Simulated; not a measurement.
# Mn4Ge2O8, PBE: a self-consistent calculation at fixed positions

Program: an electronic-structure code (development build), plane waves with its own PAW datasets. The cell is strained, with displaced atoms. It was generated, and needn't be a real material.

## Input

Lengths are in Å, energies in eV and positions fractional. Keys for the starting density, mixing and convergence are left out.

```yaml
crystal:
  lattice:
    - [5.267594, -0.02146, -0.001452]
    - [-0.037823, 9.346621, 0.062066]
    - [-0.000815, 0.019769, 2.955464]
  atoms:
    - { symbol: Mn, position: [0.05998, 0.336313, 0.504404] }
    - { symbol: Mn, position: [0.941366, 0.687782, 0.512547] }
    - { symbol: Mn, position: [0.579262, 0.177539, 0.518527] }
    - { symbol: Mn, position: [0.43148, 0.80873, 0.482521] }
    - { symbol: Ge, position: [0.00089, 0.008585, 0.017355] }
    - { symbol: Ge, position: [0.535374, 0.485012, 0.000834] }
    - { symbol: O, position: [0.247148, 0.044327, 0.54504] }
    - { symbol: O, position: [0.773485, 0.944049, 0.49462] }
    - { symbol: O, position: [0.737214, 0.445536, 0.435502] }
    - { symbol: O, position: [0.247147, 0.54569, 0.520705] }
    - { symbol: O, position: [0.369628, 0.303, 0.981816] }
    - { symbol: O, position: [0.619369, 0.688987, 0.018043] }
    - { symbol: O, position: [0.878221, 0.207783, 0.00546] }
    - { symbol: O, position: [0.146099, 0.807805, 0.983184] }
kpoints:
  mp_grid: { grid: [4, 2, 6], shift: [0.0, 0.0, 0.0] }
magnetization:
  spin_polarized: false
scf:
  occupations: { method: fermi_dirac }
  lower_state_search: "off"
hamiltonian:
  pseudopotentials: { kind: paw }
  xc: pbe
basis:
  ecutwfc: 420
```

## Result

- Free energy: -28714.8717 eV per cell, -2051.0623 eV per atom (its zero depends on the PAW datasets)
- Energy extrapolated to zero smearing: -28714.5069 eV per cell
- Valence electrons: 136
- k-points at the start of the run: 28
- Spin: not polarised

Electrons near each atom are the smooth valence density's integral over a sphere (radii in Å: Mn 1.40, Ge 1.40, O 0.95). The spheres may overlap, only waves up to 11 Å⁻¹ are summed, and the values aren't ionic charges.

| Atom | Electrons |
|---|---|
| Mn 1 | 14.52 |
| Mn 2 | 14.35 |
| Mn 3 | 14.36 |
| Mn 4 | 14.45 |
| Ge 5 | 13.70 |
| Ge 6 | 14.15 |
| O 7 | 5.65 |
| O 8 | 5.65 |
| O 9 | 5.83 |
| O 10 | 5.58 |
| O 11 | 5.65 |
| O 12 | 5.66 |
| O 13 | 5.66 |
| O 14 | 5.66 |

Long-wave Fourier components of the smooth valence density, as its integral over the cell times exp(-iG·r), in electrons:

| h k l | d, Å | Re | Im |
|---|---|---|---|
| 0 1 0 | 9.346 | -1.83 | -0.66 |
| 1 0 0 | 5.268 | 1.37 | 2.23 |
| 0 2 0 | 4.673 | -8.43 | 3.19 |
| 1 -1 0 | 4.605 | 6.17 | -1.90 |
| 1 1 0 | 4.573 | 11.8 | -1.68 |
| 1 -2 0 | 3.510 | -8.83 | 0.41 |
| 1 2 0 | 3.482 | 12.8 | 1.51 |
| 0 3 0 | 3.115 | 1.46 | -9.72 |
| 0 0 1 | 2.955 | -21.6 | 0.32 |
| 0 1 1 | 2.829 | 1.95 | -1.84 |
| 0 1 -1 | 2.807 | -1.09 | -3.72 |
| 1 -3 0 | 2.691 | 43.4 | -3.11 |
| 1 3 0 | 2.672 | 39.7 | -1.89 |
| 2 0 0 | 2.634 | 25.5 | -4.47 |

This state isn't known to be the ground state.
